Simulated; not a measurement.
# Tb2Ag2As2O2, r2SCAN: a self-consistent calculation at fixed positions

Program: an electronic-structure code (development build), plane waves with its own PAW datasets. The cell is a known structure type with other elements put in, at an estimated volume. It was generated, and needn't be a real material.

## Input

Lengths are in Å, energies in eV and positions fractional. Keys for the starting density, mixing and convergence are left out.

```yaml
crystal:
  lattice:
    - [4.154821, 0.0, 0.0]
    - [0.0, 4.154821, 0.0]
    - [0.0, 0.0, 8.330512]
  atoms:
    - { symbol: Tb, position: [0.25, 0.25, 0.13338] }
    - { symbol: Tb, position: [0.75, 0.75, 0.86662] }
    - { symbol: Ag, position: [0.75, 0.25, 0.5] }
    - { symbol: Ag, position: [0.25, 0.75, 0.5] }
    - { symbol: As, position: [0.25, 0.25, 0.6664] }
    - { symbol: As, position: [0.75, 0.75, 0.3336] }
    - { symbol: O, position: [0.75, 0.25, 0.0] }
    - { symbol: O, position: [0.25, 0.75, 0.0] }
kpoints:
  mp_grid: { grid: [4, 4, 2], shift: [0.0, 0.0, 0.5] }
magnetization:
  spin_polarized: false
scf:
  occupations: { method: gaussian, width: 0.0123 }
  lower_state_search: standard
hamiltonian:
  pseudopotentials: { kind: paw }
  xc: r2scan
basis:
  ecutwfc: 500
```

## Result

- Free energy: -45984.4178 eV per cell, -5748.0522 eV per atom (its zero depends on the PAW datasets)
- Energy extrapolated to zero smearing: -45984.4174 eV per cell
- Valence electrons: 118
- k-points at the start of the run: 16 (the crystal's symmetry wasn't imposed)
- Spin: not polarised

Electrons near each atom are the smooth valence density's integral over a sphere (radii in Å: Tb 1.40, Ag 1.40, As 1.40, O 0.95). The spheres may overlap, only waves up to 11 Å⁻¹ are summed, and the values aren't ionic charges.

| Atom | Electrons |
|---|---|
| Tb 1 | 16.72 |
| Tb 2 | 16.72 |
| Ag 3 | 18.41 |
| Ag 4 | 18.41 |
| As 5 | 14.26 |
| As 6 | 14.26 |
| O 7 | 5.69 |
| O 8 | 5.69 |

Long-wave Fourier components of the smooth valence density, as its integral over the cell times exp(-iG·r), in electrons:

| h k l | d, Å | Re | Im |
|---|---|---|---|
| 0 0 1 | 8.331 | -14.8 | 0.00 |
| 0 0 2 | 4.165 | 26.1 | 0.00 |
| 0 1 2 | 2.942 | -39.9 | -0.03 |
| 0 1 -2 | 2.942 | 39.9 | 0.03 |
| 1 0 2 | 2.942 | -39.9 | -0.03 |
| 1 0 -2 | 2.942 | 39.9 | 0.03 |
| 1 1 0 | 2.938 | -8.65 | -0.03 |
| 1 -1 0 | 2.938 | 8.66 | 0.00 |
| 0 0 3 | 2.777 | -13.7 | 0.00 |
| 1 1 1 | 2.771 | -20.0 | -0.01 |
| 1 1 -1 | 2.771 | -20.0 | -0.01 |
| 1 -1 1 | 2.771 | 20.0 | 0.00 |
| 1 -1 -1 | 2.771 | 20.0 | 0.00 |
| 1 1 2 | 2.401 | 38.8 | -0.01 |

This state isn't known to be the ground state.
